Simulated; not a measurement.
# Mo2K4O8, r2SCAN: a self-consistent calculation at fixed positions

Program: an electronic-structure code (development build), plane waves with its own PAW datasets. The cell matches entry 1527397 of the Crystallography Open Database, at 1.000 times its volume per atom.

## Input

Lengths are in Å, energies in eV and positions fractional. Keys for the starting density, mixing and convergence are left out.

```yaml
crystal:
  lattice:
    - [6.17506235, 3.04102318, 0.0]
    - [6.17506235, -3.04102318, 0.0]
    - [3.2742233, 0.0, -6.79119835]
  atoms:
    - { symbol: Mo, position: [0.17558, 0.17558, 0.77329] }
    - { symbol: Mo, position: [0.82442, 0.82442, 0.22671] }
    - { symbol: K, position: [0.8453, 0.8453, 0.745] }
    - { symbol: K, position: [0.1547, 0.1547, 0.255] }
    - { symbol: K, position: [0.5094, 0.5094, 0.7648] }
    - { symbol: K, position: [0.4906, 0.4906, 0.2352] }
    - { symbol: O, position: [0.3333, 0.3333, 0.6176] }
    - { symbol: O, position: [0.6667, 0.6667, 0.3824] }
    - { symbol: O, position: [0.0878, 0.0878, 0.6382] }
    - { symbol: O, position: [0.9122, 0.9122, 0.3618] }
    - { symbol: O, position: [0.3764, 0.9096, 0.9215] }
    - { symbol: O, position: [0.0904, 0.6236, 0.0785] }
    - { symbol: O, position: [0.6236, 0.0904, 0.0785] }
    - { symbol: O, position: [0.9096, 0.3764, 0.9215] }
kpoints:
  mp_grid: { grid: [4, 4, 3], shift: [0.0, 0.0, 0.0] }
magnetization:
  spin_polarized: false
scf:
  occupations: { method: fermi_dirac }
  lower_state_search: "off"
hamiltonian:
  pseudopotentials: { kind: paw }
  xc: r2scan
basis:
  ecutwfc: 500
```

## Result

- Free energy: -20664.8638 eV per cell, -1476.0617 eV per atom (its zero depends on the PAW datasets)
- Energy extrapolated to zero smearing: -20664.8638 eV per cell
- Valence electrons: 112
- k-points at the start of the run: 17
- Spin: not polarised

Electrons near each atom are the smooth valence density's integral over a sphere (radii in Å: Mo 1.40, K 1.40, O 0.95). The spheres may overlap, only waves up to 11 Å⁻¹ are summed, and the values aren't ionic charges.

| Atom | Electrons |
|---|---|
| Mo 1 | 14.54 |
| Mo 2 | 14.54 |
| K 3 | 7.85 |
| K 4 | 7.85 |
| K 5 | 7.83 |
| K 6 | 7.83 |
| O 7 | 5.73 |
| O 8 | 5.73 |
| O 9 | 5.74 |
| O 10 | 5.74 |
| O 11 | 5.78 |
| O 12 | 5.78 |
| O 13 | 5.78 |
| O 14 | 5.78 |

Long-wave Fourier components of the smooth valence density, as its integral over the cell times exp(-iG·r), in electrons:

| h k l | d, Å | Re | Im |
|---|---|---|---|
| 0 0 1 | 6.791 | 8.80 | 0.00 |
| 1 1 1 | 5.679 | 13.5 | 0.00 |
| 1 1 0 | 5.562 | -9.72 | 0.00 |
| 0 1 0 | 5.337 | 9.09 | 0.00 |
| 1 0 0 | 5.337 | 9.09 | 0.00 |
| 0 1 1 | 4.698 | 17.0 | 0.00 |
| 1 0 1 | 4.698 | 17.0 | 0.00 |
| 0 1 -1 | 3.827 | -17.2 | 0.00 |
| 1 0 -1 | 3.827 | -17.2 | 0.00 |
| 1 1 2 | 3.700 | 20.6 | 0.00 |
| 1 1 -1 | 3.604 | -18.2 | 0.00 |
| 0 0 2 | 3.396 | -28.1 | 0.00 |
| 1 2 1 | 3.391 | -10.8 | 0.00 |
| 2 1 1 | 3.391 | -10.8 | 0.00 |

This state isn't known to be the ground state.
